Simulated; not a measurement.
# Pd4Th4, r2SCAN with spin-orbit coupling: a self-consistent calculation at fixed positions

Program: an electronic-structure code (development build), plane waves with its own PAW datasets. The cell matches entry 2310257 of the Crystallography Open Database, at 1.004 times its volume per atom.

## Input

Lengths are in Å, energies in eV and positions fractional. Keys for the starting density, mixing and convergence are left out.

```yaml
crystal:
  lattice:
    - [7.257662, 0.0, 0.0]
    - [0.0, 4.576462, 0.0]
    - [0.0, 0.0, 5.862997]
  atoms:
    - { symbol: Pd, position: [0.03, 0.25, 0.63], spin: 1, spin_axis: [0.0, 0.0, 1.0] }
    - { symbol: Pd, position: [0.47, 0.75, 0.13], spin: -1, spin_axis: [0.0, 0.0, 1.0] }
    - { symbol: Pd, position: [0.53, 0.25, 0.87], spin: 1, spin_axis: [0.0, 0.0, 1.0] }
    - { symbol: Pd, position: [0.97, 0.75, 0.37], spin: -1, spin_axis: [0.0, 0.0, 1.0] }
    - { symbol: Th, position: [0.18, 0.25, 0.124] }
    - { symbol: Th, position: [0.32, 0.75, 0.624] }
    - { symbol: Th, position: [0.68, 0.25, 0.376] }
    - { symbol: Th, position: [0.82, 0.75, 0.876] }
kpoints:
  mp_grid: { grid: [3, 4, 3], shift: [0.0, 0.0, 0.5] }
magnetization:
  noncollinear: true
  spin_orbit: true
scf:
  occupations: { method: cold, width: 0.0319 }
hamiltonian:
  pseudopotentials: { kind: paw_fr }
  xc: r2scan
basis:
  ecutwfc: 500
```

## Result

- Free energy: -80773.4813 eV per cell, -10096.6852 eV per atom (its zero depends on the PAW datasets)
- Energy extrapolated to zero smearing: -80773.4815 eV per cell
- Valence electrons: 120
- k-points at the start of the run: 16
- Spin: spinor wavefunctions, with every site's spin moment under 0.01 μB

Electrons near each atom are the smooth valence density's integral over a sphere (radii in Å: Pd 1.40, Th 1.40). The spheres may overlap, only waves up to 11 Å⁻¹ are summed, and the values aren't ionic charges.

| Atom | Electrons |
|---|---|
| Pd 1 | 17.48 |
| Pd 2 | 17.48 |
| Pd 3 | 17.48 |
| Pd 4 | 17.48 |
| Th 5 | 8.48 |
| Th 6 | 8.48 |
| Th 7 | 8.48 |
| Th 8 | 8.48 |

Long-wave Fourier components of the smooth valence density, as the integral over the cell of the density times exp(-iG·r), in electrons:

| h k l | d, Å | Re | Im |
|---|---|---|---|
| 1 0 1 | 4.561 | -31.3 | 0.00 |
| 1 0 -1 | 4.561 | -31.3 | 0.00 |
| 2 0 0 | 3.629 | 36.1 | 0.00 |
| 0 1 1 | 3.608 | 24.0 | 0.00 |
| 0 1 -1 | 3.608 | -24.0 | 0.00 |
| 1 1 1 | 3.231 | -4.82 | 0.00 |
| 1 1 -1 | 3.231 | -4.82 | 0.00 |
| 1 -1 1 | 3.231 | 4.82 | 0.00 |
| 1 -1 -1 | 3.231 | 4.82 | 0.00 |
| 2 0 1 | 3.086 | 4.24 | 0.00 |
| 2 0 -1 | 3.086 | -4.24 | 0.00 |
| 0 0 2 | 2.932 | -2.89 | 0.00 |
| 2 1 0 | 2.843 | -26.6 | 0.00 |
| 2 -1 0 | 2.843 | 26.6 | 0.00 |

This state isn't known to be the ground state.
